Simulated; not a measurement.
# Lu4In4Rh4, a composed functional: a self-consistent calculation at fixed positions

Program: an electronic-structure code (development build), plane waves with its own PAW datasets. The cell matches entry 1534746 of the Crystallography Open Database, at 1.046 times its volume per atom.

## Input

Lengths are in Å, energies in eV and positions fractional. Keys for the starting density, mixing and convergence are left out.

```yaml
crystal:
  lattice:
    - [7.006206, 0.0, 0.0]
    - [0.0, 4.192965, 0.0]
    - [0.0, 0.0, 8.608814]
  atoms:
    - { symbol: Lu, position: [0.03837, 0.25, 0.82488] }
    - { symbol: Lu, position: [0.46163, 0.75, 0.32488] }
    - { symbol: Lu, position: [0.53837, 0.25, 0.67512] }
    - { symbol: Lu, position: [0.96163, 0.75, 0.17512] }
    - { symbol: In, position: [0.14215, 0.25, 0.44103] }
    - { symbol: In, position: [0.35785, 0.75, 0.94103] }
    - { symbol: In, position: [0.64215, 0.25, 0.05897] }
    - { symbol: In, position: [0.85785, 0.75, 0.55897] }
    - { symbol: Rh, position: [0.74589, 0.25, 0.36541] }
    - { symbol: Rh, position: [0.75411, 0.75, 0.86541] }
    - { symbol: Rh, position: [0.24589, 0.25, 0.13459] }
    - { symbol: Rh, position: [0.25411, 0.75, 0.63459] }
kpoints:
  mp_grid: { grid: [3, 4, 2], shift: [0.5, 0.5, 0.0] }
magnetization:
  spin_polarized: false
scf:
  occupations: { method: gaussian, width: 0.0323 }
  lower_state_search: "off"
hamiltonian:
  pseudopotentials: { kind: paw }
  xc: { exchange: { slater: 0.34, rpw86: 0.66 }, correlation: pbesol }
basis:
  ecutwfc: 420
```

## Result

- Free energy: -106553.6777 eV per cell, -8879.4731 eV per atom (its zero depends on the PAW datasets)
- Energy extrapolated to zero smearing: -106553.6755 eV per cell
- Valence electrons: 220
- k-points at the start of the run: 8
- Spin: not polarised

Electrons near each atom are the smooth valence density's integral over a sphere (radii in Å: Lu 1.40, In 1.40, Rh 1.40). The spheres may overlap, only waves up to 11 Å⁻¹ are summed, and the values aren't ionic charges.

| Atom | Electrons |
|---|---|
| Lu 1 | 22.86 |
| Lu 2 | 22.86 |
| Lu 3 | 22.86 |
| Lu 4 | 22.86 |
| In 5 | 11.64 |
| In 6 | 11.64 |
| In 7 | 11.64 |
| In 8 | 11.64 |
| Rh 9 | 16.30 |
| Rh 10 | 16.30 |
| Rh 11 | 16.30 |
| Rh 12 | 16.30 |

Long-wave Fourier components of the smooth valence density, as its integral over the cell times exp(-iG·r), in electrons:

| h k l | d, Å | Re | Im |
|---|---|---|---|
| 1 0 1 | 5.434 | 14.3 | 0.00 |
| 1 0 -1 | 5.434 | 14.3 | 0.00 |
| 0 0 2 | 4.304 | -25.7 | 0.00 |
| 0 1 1 | 3.770 | 17.7 | 0.00 |
| 0 1 -1 | 3.770 | -17.7 | 0.00 |
| 1 0 2 | 3.667 | -16.1 | 0.00 |
| 1 0 -2 | 3.667 | 16.1 | 0.00 |
| 2 0 0 | 3.503 | 10.3 | 0.00 |
| 1 1 1 | 3.320 | -14.8 | 0.00 |
| 1 1 -1 | 3.320 | -14.8 | 0.00 |
| 1 -1 1 | 3.320 | 14.8 | 0.00 |
| 1 -1 -1 | 3.320 | 14.8 | 0.00 |
| 2 0 1 | 3.245 | 16.4 | 0.00 |
| 2 0 -1 | 3.245 | -16.4 | 0.00 |

This state isn't known to be the ground state.
